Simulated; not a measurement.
# Si2TbCr2, PBE: a self-consistent calculation at fixed positions

Program: an electronic-structure code (development build), plane waves with its own PAW datasets. The cell is a known structure type with other elements put in, then strained and with its atoms displaced. It was generated, and needn't be a real material.

## Input

Lengths are in Å, energies in eV and positions fractional. Keys for the starting density, mixing and convergence are left out.

```yaml
crystal:
  lattice:
    - [-0.012183, 3.965777, -0.024682]
    - [3.745975, -0.012183, 0.091647]
    - [1.749397, 2.008441, -4.972846]
  atoms:
    - { symbol: Si, position: [0.501423, 0.377045, 0.205143] }
    - { symbol: Si, position: [0.587737, 0.649109, 0.766663] }
    - { symbol: Tb, position: [0.98284, 0.066833, 0.977851] }
    - { symbol: Cr, position: [0.736616, 0.333437, 0.517465] }
    - { symbol: Cr, position: [0.193844, 0.694386, 0.572256] }
kpoints:
  mp_grid: { grid: [5, 5, 4], shift: [0.0, 0.0, 0.5] }
magnetization:
  spin_polarized: false
scf:
  occupations: { method: fermi_dirac }
  lower_state_search: "off"
hamiltonian:
  pseudopotentials: { kind: paw }
  xc: pbe
basis:
  ecutwfc: 420
```

## Result

- Free energy: -17964.5830 eV per cell, -3592.9166 eV per atom (its zero depends on the PAW datasets)
- Energy extrapolated to zero smearing: -17964.2155 eV per cell
- Valence electrons: 55
- k-points at the start of the run: 50
- Spin: not polarised

Electrons near each atom are the smooth valence density's integral over a sphere (radii in Å: Si 1.40, Tb 1.40, Cr 1.40). The spheres may overlap, only waves up to 11 Å⁻¹ are summed, and the values aren't ionic charges.

| Atom | Electrons |
|---|---|
| Si 1 | 3.85 |
| Si 2 | 4.56 |
| Tb 3 | 17.25 |
| Cr 4 | 14.02 |
| Cr 5 | 13.94 |

Long-wave Fourier components of the smooth valence density, as its integral over the cell times exp(-iG·r), in electrons:

| h k l | d, Å | Re | Im |
|---|---|---|---|
| 0 0 1 | 5.002 | -6.29 | 8.87 |
| 1 0 1 | 3.702 | 12.4 | 3.55 |
| 1 0 0 | 3.671 | 12.8 | 3.08 |
| 0 1 0 | 3.562 | 0.92 | -4.44 |
| 0 1 1 | 3.452 | 14.7 | -5.63 |
| 1 -1 0 | 2.730 | -5.41 | 0.03 |
| 1 1 1 | 2.714 | -3.88 | 0.17 |
| 1 0 2 | 2.568 | 7.17 | 4.90 |
| 0 1 -1 | 2.551 | 18.8 | -3.58 |
| 1 0 -1 | 2.537 | 5.75 | -2.77 |
| 0 0 2 | 2.501 | 21.4 | -5.79 |
| 1 -1 1 | 2.441 | 21.4 | 6.44 |
| 0 1 2 | 2.433 | 8.61 | -0.37 |
| 1 1 0 | 2.412 | 22.7 | -1.33 |

This state isn't known to be the ground state.
